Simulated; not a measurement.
# Cs2Sr2Zn2Te6, r2SCAN: a self-consistent calculation at fixed positions

Program: an electronic-structure code (development build), plane waves with its own PAW datasets. The cell is a known structure type with other elements put in, then strained and with its atoms displaced. It was generated, and needn't be a real material.

## Input

Lengths are in Å, energies in eV and positions fractional. Keys for the starting density, mixing and convergence are left out.

```yaml
crystal:
  lattice:
    - [4.367648, -0.046191, 0.026279]
    - [2.27231, -8.473464, 0.082731]
    - [-0.069513, 0.096094, -11.120058]
  atoms:
    - { symbol: Cs, position: [0.744321, 0.515462, 0.75169] }
    - { symbol: Cs, position: [0.24991, 0.489112, 0.257473] }
    - { symbol: Sr, position: [0.992686, 0.988983, 0.001886] }
    - { symbol: Sr, position: [0.982293, 0.998641, 0.493909] }
    - { symbol: Zn, position: [0.456639, 0.085122, 0.751281] }
    - { symbol: Zn, position: [0.538303, 0.9231, 0.257487] }
    - { symbol: Te, position: [0.369364, 0.251345, 0.952853] }
    - { symbol: Te, position: [0.621117, 0.755412, 0.439605] }
    - { symbol: Te, position: [0.582087, 0.757305, 0.060227] }
    - { symbol: Te, position: [0.392139, 0.245321, 0.560786] }
    - { symbol: Te, position: [0.026398, 0.875976, 0.745225] }
    - { symbol: Te, position: [0.934932, 0.110949, 0.244554] }
kpoints:
  mp_grid: { grid: [4, 2, 2], shift: [0.0, 0.0, 0.5] }
magnetization:
  spin_polarized: false
scf:
  occupations: { method: fermi_dirac }
  lower_state_search: "off"
hamiltonian:
  pseudopotentials: { kind: paw }
  xc: r2scan
basis:
  ecutwfc: 500
```

## Result

- Free energy: -67113.8390 eV per cell, -5592.8199 eV per atom (its zero depends on the PAW datasets)
- Energy extrapolated to zero smearing: -67113.7293 eV per cell
- Valence electrons: 158
- k-points at the start of the run: 8
- Spin: not polarised

Electrons near each atom are the smooth valence density's integral over a sphere (radii in Å: Cs 1.40, Sr 1.40, Zn 1.40, Te 1.40). The spheres may overlap, only waves up to 11 Å⁻¹ are summed, and the values aren't ionic charges.

| Atom | Electrons |
|---|---|
| Cs 1 | 6.70 |
| Cs 2 | 6.70 |
| Sr 3 | 8.24 |
| Sr 4 | 8.22 |
| Zn 5 | 11.25 |
| Zn 6 | 11.37 |
| Te 7 | 14.16 |
| Te 8 | 14.25 |
| Te 9 | 14.24 |
| Te 10 | 14.24 |
| Te 11 | 14.23 |
| Te 12 | 14.29 |

Long-wave Fourier components of the smooth valence density, as its integral over the cell times exp(-iG·r), in electrons:

| h k l | d, Å | Re | Im |
|---|---|---|---|
| 0 0 1 | 11.118 | -0.23 | -1.59 |
| 0 1 0 | 8.448 | 45.6 | 1.29 |
| 0 1 -1 | 6.781 | -10.9 | 0.99 |
| 0 1 1 | 6.673 | 10.0 | -2.51 |
| 0 0 2 | 5.559 | -4.63 | -1.24 |
| 0 1 -2 | 4.680 | -8.64 | -0.27 |
| 0 1 2 | 4.609 | -12.8 | -2.05 |
| 1 1 0 | 4.249 | -17.0 | 4.03 |
| 0 2 0 | 4.224 | -12.9 | 1.80 |
| 1 0 0 | 4.207 | -20.1 | 1.40 |
| 1 1 -1 | 3.990 | 19.2 | -0.84 |
| 0 2 -1 | 3.971 | 3.70 | 2.81 |
| 1 1 1 | 3.949 | -16.4 | -4.40 |
| 1 0 -1 | 3.944 | -12.8 | -5.05 |

This state isn't known to be the ground state.
